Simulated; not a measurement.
# CoH2Si2, BLYP: a self-consistent calculation at fixed positions

Program: an electronic-structure code (development build), plane waves with its own PAW datasets. The cell is a known structure type with other elements put in, at an estimated volume. It was generated, and needn't be a real material.

## Input

Lengths are in Å, energies in eV and positions fractional. Keys for the starting density, mixing and convergence are left out.

```yaml
crystal:
  lattice:
    - [0.0, 0.0, 3.154087]
    - [3.511987, -2.265542, 1.577044]
    - [3.511987, 2.265542, -1.577044]
  atoms:
    - { symbol: Co, position: [0.0, 0.0, 0.0] }
    - { symbol: H, position: [0.5, 0.705, 0.705] }
    - { symbol: H, position: [0.5, 0.295, 0.295] }
    - { symbol: Si, position: [0.8, 0.7, 0.3] }
    - { symbol: Si, position: [0.2, 0.3, 0.7] }
kpoints:
  mp_grid: { grid: [7, 5, 5], shift: [0.0, 0.5, 0.5] }
magnetization:
  spin_polarized: false
scf:
  occupations: { method: fermi_dirac }
  lower_state_search: "off"
hamiltonian:
  pseudopotentials: { kind: paw }
  xc: blyp
basis:
  ecutwfc: 420
```

## Result

- Free energy: -6437.1067 eV per cell, -1287.4213 eV per atom (its zero depends on the PAW datasets)
- Energy extrapolated to zero smearing: -6437.0691 eV per cell
- Valence electrons: 27
- k-points at the start of the run: 54
- Spin: not polarised

Electrons near each atom are the smooth valence density's integral over a sphere (radii in Å: Co 1.39, H 0.66, Si 1.40). The spheres may overlap, only waves up to 11 Å⁻¹ are summed, and the values aren't ionic charges.

| Atom | Electrons |
|---|---|
| Co 1 | 17.57 |
| H 2 | 0.53 |
| H 3 | 0.53 |
| Si 4 | 4.38 |
| Si 5 | 4.38 |

Long-wave Fourier components of the smooth valence density, as its integral over the cell times exp(-iG·r), in electrons:

| h k l | d, Å | Re | Im |
|---|---|---|---|
| 0 0 1 | 3.808 | 12.4 | 0.00 |
| 0 1 0 | 3.808 | 12.4 | 0.00 |
| 0 1 1 | 3.512 | 15.7 | 0.00 |
| 1 0 -1 | 2.877 | 10.8 | 0.00 |
| 1 1 0 | 2.877 | 10.8 | 0.00 |
| 1 0 0 | 2.589 | 11.0 | 0.00 |
| 1 1 -1 | 2.589 | 11.0 | 0.00 |
| 0 1 -1 | 2.265 | 11.3 | 0.00 |
| 1 0 -2 | 2.084 | 10.9 | 0.00 |
| 1 1 1 | 2.084 | 10.9 | 0.00 |
| 1 2 0 | 2.084 | 10.9 | 0.00 |
| 1 -1 -1 | 2.084 | 10.9 | 0.00 |
| 0 2 1 | 2.080 | 10.5 | 0.00 |
| 0 1 2 | 2.080 | 10.5 | 0.00 |

This state isn't known to be the ground state.
